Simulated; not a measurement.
# Re4Co4B4, a composed functional: a self-consistent calculation at fixed positions

Program: an electronic-structure code (development build), plane waves with its own PAW datasets. The cell matches entry 1511055 of the Crystallography Open Database, at 1.045 times its volume per atom.

## Input

Lengths are in Å, energies in eV and positions fractional. Keys for the starting density, mixing and convergence are left out.

```yaml
crystal:
  lattice:
    - [5.731781, 0.0, 0.0]
    - [0.0, 3.268779, 0.0]
    - [0.0, 0.0, 6.65122]
  atoms:
    - { symbol: Re, position: [0.021, 0.25, 0.18] }
    - { symbol: Re, position: [0.479, 0.75, 0.68] }
    - { symbol: Re, position: [0.521, 0.25, 0.32] }
    - { symbol: Re, position: [0.979, 0.75, 0.82] }
    - { symbol: Co, position: [0.142, 0.25, 0.561] }
    - { symbol: Co, position: [0.358, 0.75, 0.061] }
    - { symbol: Co, position: [0.642, 0.25, 0.939] }
    - { symbol: Co, position: [0.858, 0.75, 0.439] }
    - { symbol: B, position: [0.765, 0.25, 0.623] }
    - { symbol: B, position: [0.735, 0.75, 0.123] }
    - { symbol: B, position: [0.265, 0.25, 0.877] }
    - { symbol: B, position: [0.235, 0.75, 0.377] }
kpoints:
  mp_grid: { grid: [3, 6, 3], shift: [0.5, 0.5, 0.5] }
magnetization:
  spin_polarized: false
scf:
  occupations: { method: fermi_dirac }
  lower_state_search: "off"
hamiltonian:
  pseudopotentials: { kind: paw }
  xc: { exchange: { pbe: 0.6, b88: 0.4 }, correlation: lda }
basis:
  ecutwfc: 420
```

## Result

- Free energy: -65154.9999 eV per cell, -5429.5833 eV per atom (its zero depends on the PAW datasets)
- Energy extrapolated to zero smearing: -65154.8312 eV per cell
- Valence electrons: 140
- k-points at the start of the run: 12
- Spin: not polarised

Electrons near each atom are the smooth valence density's integral over a sphere (radii in Å: Re 1.40, Co 1.39, B 1.15). The spheres may overlap, only waves up to 11 Å⁻¹ are summed, and the values aren't ionic charges.

| Atom | Electrons |
|---|---|
| Re 1 | 13.85 |
| Re 2 | 13.85 |
| Re 3 | 13.85 |
| Re 4 | 13.85 |
| Co 5 | 17.57 |
| Co 6 | 17.57 |
| Co 7 | 17.57 |
| Co 8 | 17.57 |
| B 9 | 3.13 |
| B 10 | 3.13 |
| B 11 | 3.13 |
| B 12 | 3.13 |

Long-wave Fourier components of the smooth valence density, as its integral over the cell times exp(-iG·r), in electrons:

| h k l | d, Å | Re | Im |
|---|---|---|---|
| 1 0 1 | 4.342 | -15.9 | 0.00 |
| 1 0 -1 | 4.342 | -15.9 | 0.00 |
| 0 0 2 | 3.326 | 15.4 | 0.00 |
| 0 1 1 | 2.934 | -6.56 | 0.00 |
| 0 1 -1 | 2.934 | 6.56 | 0.00 |
| 1 0 2 | 2.877 | -24.7 | 0.00 |
| 1 0 -2 | 2.877 | 24.7 | 0.00 |
| 2 0 0 | 2.866 | 14.6 | 0.00 |
| 2 0 1 | 2.632 | 10.0 | 0.00 |
| 2 0 -1 | 2.632 | -10.0 | 0.00 |
| 1 1 1 | 2.611 | 29.1 | 0.00 |
| 1 1 -1 | 2.611 | 29.1 | 0.00 |
| 1 -1 1 | 2.611 | -29.1 | 0.00 |
| 1 -1 -1 | 2.611 | -29.1 | 0.00 |

This state isn't known to be the ground state.
